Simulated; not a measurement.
# BRh3Y, PBE: a self-consistent calculation at fixed positions

Program: an electronic-structure code (development build), plane waves with its own PAW datasets. The cell is a known structure type with other elements put in, then strained and with its atoms displaced. It was generated, and needn't be a real material.

## Input

Lengths are in Å, energies in eV and positions fractional. Keys for the starting density, mixing and convergence are left out.

```yaml
crystal:
  lattice:
    - [4.26627, 0.025553, 0.084824]
    - [0.025553, 4.191872, -0.01438]
    - [0.084824, -0.01438, 4.138267]
  atoms:
    - { symbol: B, position: [0.465176, 0.475091, 0.486977] }
    - { symbol: Rh, position: [0.016885, 0.492819, 0.497025] }
    - { symbol: Rh, position: [0.499198, 0.001531, 0.508977] }
    - { symbol: Rh, position: [0.509348, 0.480297, 0.010787] }
    - { symbol: "Y", position: [0.013816, 0.999084, 0.002552] }
kpoints:
  mp_grid: { grid: [4, 4, 4], shift: [0.0, 0.0, 0.0] }
magnetization:
  spin_polarized: false
scf:
  occupations: { method: fermi_dirac }
  lower_state_search: "off"
hamiltonian:
  pseudopotentials: { kind: paw }
  xc: pbe
basis:
  ecutwfc: 420
```

## Result

- Free energy: -23216.7859 eV per cell, -4643.3572 eV per atom (its zero depends on the PAW datasets)
- Energy extrapolated to zero smearing: -23216.7431 eV per cell
- Valence electrons: 65
- k-points at the start of the run: 36
- Spin: not polarised

Electrons near each atom are the smooth valence density's integral over a sphere (radii in Å: B 1.15, Rh 1.40, Y 1.40). The spheres may overlap, only waves up to 11 Å⁻¹ are summed, and the values aren't ionic charges.

| Atom | Electrons |
|---|---|
| B 1 | 3.60 |
| Rh 2 | 16.50 |
| Rh 3 | 16.48 |
| Rh 4 | 16.51 |
| Y 5 | 9.00 |

Long-wave Fourier components of the smooth valence density, as its integral over the cell times exp(-iG·r), in electrons:

| h k l | d, Å | Re | Im |
|---|---|---|---|
| 1 0 0 | 4.263 | -8.13 | -1.80 |
| 0 1 0 | 4.192 | -7.91 | -2.66 |
| 0 0 1 | 4.136 | -8.01 | -0.69 |
| 1 0 1 | 3.030 | -4.12 | 1.68 |
| 1 1 0 | 3.007 | -4.26 | 1.54 |
| 1 -1 0 | 2.971 | -4.21 | -0.86 |
| 0 1 -1 | 2.955 | -3.92 | -2.03 |
| 0 1 1 | 2.933 | -4.14 | 1.08 |
| 1 0 -1 | 2.910 | -4.08 | 1.69 |
| 1 1 1 | 2.460 | 29.5 | -1.82 |
| 1 -1 1 | 2.452 | 29.0 | -4.30 |
| 1 1 -1 | 2.406 | 28.6 | 0.35 |
| 1 -1 -1 | 2.376 | 28.0 | -2.06 |
| 2 0 0 | 2.132 | 25.4 | -2.60 |

This state isn't known to be the ground state.
